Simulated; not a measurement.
# Eu2As2Ag2, r2SCANh: a self-consistent calculation at fixed positions

Program: an electronic-structure code (development build), plane waves with its own PAW datasets. The cell matches entry 7209306 of the Crystallography Open Database, at 0.990 times its volume per atom.

## Input

Lengths are in Å, energies in eV and positions fractional. Keys for the starting density, mixing and convergence are left out.

```yaml
crystal:
  lattice:
    - [2.25051, 3.897996, 0.0]
    - [-2.25051, 3.897996, 0.0]
    - [0.0, 0.0, 8.080107]
  atoms:
    - { symbol: Eu, position: [0.0, 0.0, 0.0], spin: 7.0 }
    - { symbol: Eu, position: [0.0, 0.0, 0.5], spin: 7.0 }
    - { symbol: As, position: [0.3333, 0.3334, 0.25] }
    - { symbol: As, position: [0.6666, 0.6667, 0.75] }
    - { symbol: Ag, position: [0.3333, 0.3334, 0.75] }
    - { symbol: Ag, position: [0.6666, 0.6667, 0.25] }
kpoints:
  mp_grid: { grid: [3, 3, 1], shift: [0, 0, 0] }
magnetization:
  spin_polarized: true
scf:
  occupations: { method: fermi_dirac, width: 0.1105 }
hamiltonian:
  pseudopotentials: { kind: paw }
  xc: r2scanh
basis:
  ecutwfc: 500
```

## Result

The hybrid ran on the mesh above. Its free energy and density were then corrected to a 5×5×3 mesh, by adding the change that an r2SCAN run showed between the two meshes.

- Free energy: -42499.9868 eV per cell, -7083.3311 eV per atom (its zero depends on the PAW datasets)
- Valence electrons: 102
- k-points at the start of the run: 4
- Spin: collinear
- Total spin moment of the cell: about 13.9 μB

Electrons near each atom are the smooth valence density's integral over a sphere (radii in Å: Eu 1.40, As 1.40, Ag 1.40). The spheres may overlap, only waves up to 11 Å⁻¹ are summed, and the values aren't ionic charges. The spin moments are the program's own, from other spheres that don't overlap.

| Atom | Electrons | Spin moment, μB |
|---|---|---|
| Eu 1 | 14.82 | 6.93 |
| Eu 2 | 14.82 | 6.93 |
| As 3 | 14.20 | -0.07 |
| As 4 | 14.20 | -0.07 |
| Ag 5 | 18.23 | -0.01 |
| Ag 6 | 18.23 | -0.01 |

Long-wave Fourier components of the smooth valence density, as its integral over the cell times exp(-iG·r), in electrons:

| h k l | d, Å | Re | Im |
|---|---|---|---|
| 0 0 2 | 4.040 | -29.6 | 0.00 |
| 0 1 0 | 3.898 | -2.94 | 0.01 |
| 1 0 0 | 3.898 | -2.94 | -0.01 |
| 1 1 0 | 3.898 | -2.93 | 0.00 |
| 0 1 1 | 3.511 | 4.91 | 0.00 |
| 0 1 -1 | 3.511 | -4.91 | 0.00 |
| 1 0 1 | 3.511 | 4.91 | 0.00 |
| 1 0 -1 | 3.511 | -4.91 | 0.00 |
| 1 1 1 | 3.511 | -4.91 | 0.00 |
| 1 1 -1 | 3.511 | 4.91 | 0.00 |
| 0 1 2 | 2.805 | 40.1 | -0.01 |
| 0 1 -2 | 2.805 | 40.1 | -0.01 |
| 1 0 2 | 2.805 | 40.1 | 0.01 |
| 1 0 -2 | 2.805 | 40.1 | 0.01 |

This state isn't known to be the ground state.
